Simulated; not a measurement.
# OsZr, r2SCAN: a self-consistent calculation at fixed positions

Program: an electronic-structure code (development build), plane waves with its own PAW datasets. The cell is a known structure type with other elements put in, at an estimated volume. It was generated, and needn't be a real material.

## Input

Lengths are in Å, energies in eV and positions fractional. Keys for the starting density, mixing and convergence are left out.

```yaml
crystal:
  lattice:
    - [3.111506, 0.0, 0.0]
    - [0.0, 3.111506, 0.0]
    - [0.0, 0.0, 3.111506]
  atoms:
    - { symbol: Os, position: [0.5, 0.5, 0.5] }
    - { symbol: Zr, position: [0.0, 0.0, 0.0] }
kpoints:
  mp_grid: { grid: [6, 6, 6], shift: [0.0, 0.0, 0.0] }
magnetization:
  spin_polarized: false
scf:
  occupations: { method: fermi_dirac }
  lower_state_search: "off"
hamiltonian:
  pseudopotentials: { kind: paw }
  xc: r2scan
basis:
  ecutwfc: 500
```

## Result

- Free energy: -15593.2568 eV per cell, -7796.6284 eV per atom (its zero depends on the PAW datasets)
- Energy extrapolated to zero smearing: -15593.2459 eV per cell
- Valence electrons: 28
- k-points at the start of the run: 20
- Spin: not polarised

Electrons near each atom are the smooth valence density's integral over a sphere (radii in Å: Os 1.40, Zr 1.40). The spheres may overlap, only waves up to 11 Å⁻¹ are summed, and the values aren't ionic charges.

| Atom | Electrons |
|---|---|
| Os 1 | 15.28 |
| Zr 2 | 10.67 |

Long-wave Fourier components of the smooth valence density, as its integral over the cell times exp(-iG·r), in electrons:

| h k l | d, Å | Re | Im |
|---|---|---|---|
| 0 0 1 | 3.111 | -3.25 | 0.00 |
| 0 1 0 | 3.111 | -3.25 | 0.00 |
| 1 0 0 | 3.111 | -3.25 | 0.00 |
| 0 1 1 | 2.200 | 9.79 | 0.00 |
| 0 1 -1 | 2.200 | 9.79 | 0.00 |
| 1 0 1 | 2.200 | 9.79 | 0.00 |
| 1 0 -1 | 2.200 | 9.79 | 0.00 |
| 1 1 0 | 2.200 | 9.79 | 0.00 |
| 1 -1 0 | 2.200 | 9.79 | 0.00 |
| 1 1 1 | 1.796 | -1.57 | 0.00 |
| 1 1 -1 | 1.796 | -1.57 | 0.00 |
| 1 -1 1 | 1.796 | -1.57 | 0.00 |
| 1 -1 -1 | 1.796 | -1.57 | 0.00 |
| 0 0 2 | 1.556 | 4.38 | 0.00 |

This state isn't known to be the ground state.
